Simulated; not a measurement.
# Sb2Te3, PBE: a self-consistent calculation at fixed positions

Program: an electronic-structure code (development build), plane waves with its own PAW datasets. The cell is a known structure type with other elements put in, then strained and with its atoms displaced. It was generated, and needn't be a real material.

## Input

Lengths are in Å, energies in eV and positions fractional. Keys for the starting density, mixing and convergence are left out.

```yaml
crystal:
  lattice:
    - [2.145784, 3.747472, -0.072644]
    - [-2.131405, 3.739171, 0.032743]
    - [-0.256769, -2.550627, 10.24201]
  atoms:
    - { symbol: Sb, position: [0.337215, 0.347868, 0.173262] }
    - { symbol: Sb, position: [0.616031, 0.672195, 0.786324] }
    - { symbol: Te, position: [0.197357, 0.116931, 0.615039] }
    - { symbol: Te, position: [0.779325, 0.76187, 0.333382] }
    - { symbol: Te, position: [0.973837, 0.017975, 0.978372] }
kpoints:
  mp_grid: { grid: [5, 5, 2], shift: [0.5, 0.0, 0.0] }
magnetization:
  spin_polarized: false
scf:
  occupations: { method: fermi_dirac }
  lower_state_search: "off"
hamiltonian:
  pseudopotentials: { kind: paw }
  xc: pbe
basis:
  ecutwfc: 420
```

## Result

- Free energy: -33908.4139 eV per cell, -6781.6828 eV per atom (its zero depends on the PAW datasets)
- Energy extrapolated to zero smearing: -33908.3969 eV per cell
- Valence electrons: 78
- k-points at the start of the run: 26
- Spin: not polarised

Electrons near each atom are the smooth valence density's integral over a sphere (radii in Å: Sb 1.40, Te 1.40). The spheres may overlap, only waves up to 11 Å⁻¹ are summed, and the values aren't ionic charges.

| Atom | Electrons |
|---|---|
| Sb 1 | 12.97 |
| Sb 2 | 13.05 |
| Te 3 | 14.14 |
| Te 4 | 14.06 |
| Te 5 | 14.10 |

Long-wave Fourier components of the smooth valence density, as the integral over the cell of the density times exp(-iG·r), in electrons:

| h k l | d, Å | Re | Im |
|---|---|---|---|
| 0 0 1 | 10.219 | 5.83 | 0.22 |
| 0 0 2 | 5.109 | -9.99 | -2.77 |
| 1 1 -1 | 3.720 | -10.1 | -0.22 |
| 0 1 0 | 3.695 | 9.14 | 3.02 |
| 1 0 0 | 3.669 | 3.40 | 0.28 |
| 1 0 -1 | 3.652 | 1.19 | 2.28 |
| 1 1 0 | 3.627 | -10.2 | -7.17 |
| 0 1 -1 | 3.571 | 1.99 | -9.52 |
| 0 0 3 | 3.406 | 10.0 | 6.40 |
| 0 1 1 | 3.386 | -1.20 | 3.50 |
| 1 1 -2 | 3.378 | 19.0 | 1.11 |
| 1 0 1 | 3.283 | 4.04 | 0.95 |
| 1 0 -2 | 3.248 | 45.8 | -7.54 |
| 1 1 1 | 3.180 | 39.6 | 16.0 |

This state isn't known to be the ground state.
